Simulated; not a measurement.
# Co2C2O6, PBE: a self-consistent calculation at fixed positions

Program: an electronic-structure code (development build), plane waves with its own PAW datasets. The cell is strained, with displaced atoms. It was generated, and needn't be a real material.

## Input

Lengths are in Å, energies in eV and positions fractional. Keys for the starting density, mixing and convergence are left out.

```yaml
crystal:
  lattice:
    - [4.654913, 0.027329, 0.004156]
    - [-2.303789, 4.029174, -0.007998]
    - [-0.011332, -2.702536, 5.039375]
  atoms:
    - { symbol: Co, position: [0.002986, 0.002883, 0.00176] }
    - { symbol: Co, position: [0.501221, 7.7e-05, 0.496732] }
    - { symbol: C, position: [0.249805, 0.495658, 0.752434] }
    - { symbol: C, position: [0.752581, 0.505215, 0.248543] }
    - { symbol: O, position: [0.525507, 0.50089, 0.749192] }
    - { symbol: O, position: [0.250722, 0.777839, 0.748783] }
    - { symbol: O, position: [0.976275, 0.227511, 0.756898] }
    - { symbol: O, position: [0.471439, 0.496437, 0.249295] }
    - { symbol: O, position: [0.747348, 0.223821, 0.247099] }
    - { symbol: O, position: [0.026513, 0.780253, 0.250907] }
kpoints:
  mp_grid: { grid: [5, 5, 4], shift: [0.0, 0.5, 0.0] }
magnetization:
  spin_polarized: false
scf:
  occupations: { method: fermi_dirac }
  lower_state_search: "off"
hamiltonian:
  pseudopotentials: { kind: paw }
  xc: pbe
basis:
  ecutwfc: 420
```

## Result

- Free energy: -14153.2552 eV per cell, -1415.3255 eV per atom (its zero depends on the PAW datasets)
- Energy extrapolated to zero smearing: -14153.1093 eV per cell
- Valence electrons: 78
- k-points at the start of the run: 51
- Spin: not polarised

Electrons near each atom are the smooth valence density's integral over a sphere (radii in Å: Co 1.39, C 1.06, O 0.95). The spheres may overlap, only waves up to 11 Å⁻¹ are summed, and the values aren't ionic charges.

| Atom | Electrons |
|---|---|
| Co 1 | 16.49 |
| Co 2 | 16.43 |
| C 3 | 5.91 |
| C 4 | 5.93 |
| O 5 | 5.96 |
| O 6 | 5.90 |
| O 7 | 5.95 |
| O 8 | 5.94 |
| O 9 | 5.94 |
| O 10 | 5.95 |

Long-wave Fourier components of the smooth valence density, as the integral over the cell of the density times exp(-iG·r), in electrons:

| h k l | d, Å | Re | Im |
|---|---|---|---|
| 0 0 1 | 5.035 | 0.33 | -0.47 |
| 1 0 0 | 3.916 | -0.05 | -0.34 |
| 0 1 -1 | 3.908 | -0.02 | 0.01 |
| 1 -1 0 | 3.876 | 0.18 | -0.01 |
| 1 0 -1 | 3.572 | 15.9 | -0.36 |
| 0 1 0 | 3.560 | 15.8 | -0.36 |
| 1 -1 1 | 3.549 | 15.5 | 0.19 |
| 0 1 -2 | 2.764 | 32.9 | -0.45 |
| 1 0 1 | 2.764 | 33.4 | -0.07 |
| 1 -1 -1 | 2.746 | 33.1 | 0.12 |
| 0 0 2 | 2.518 | -3.84 | 0.34 |
| 1 0 -2 | 2.422 | -0.05 | 0.28 |
| 1 -1 2 | 2.417 | -0.48 | -0.42 |
| 0 1 1 | 2.417 | -0.02 | -0.98 |

This state isn't known to be the ground state. Spin polarisation was switched off, and a magnetic state may lie much lower.
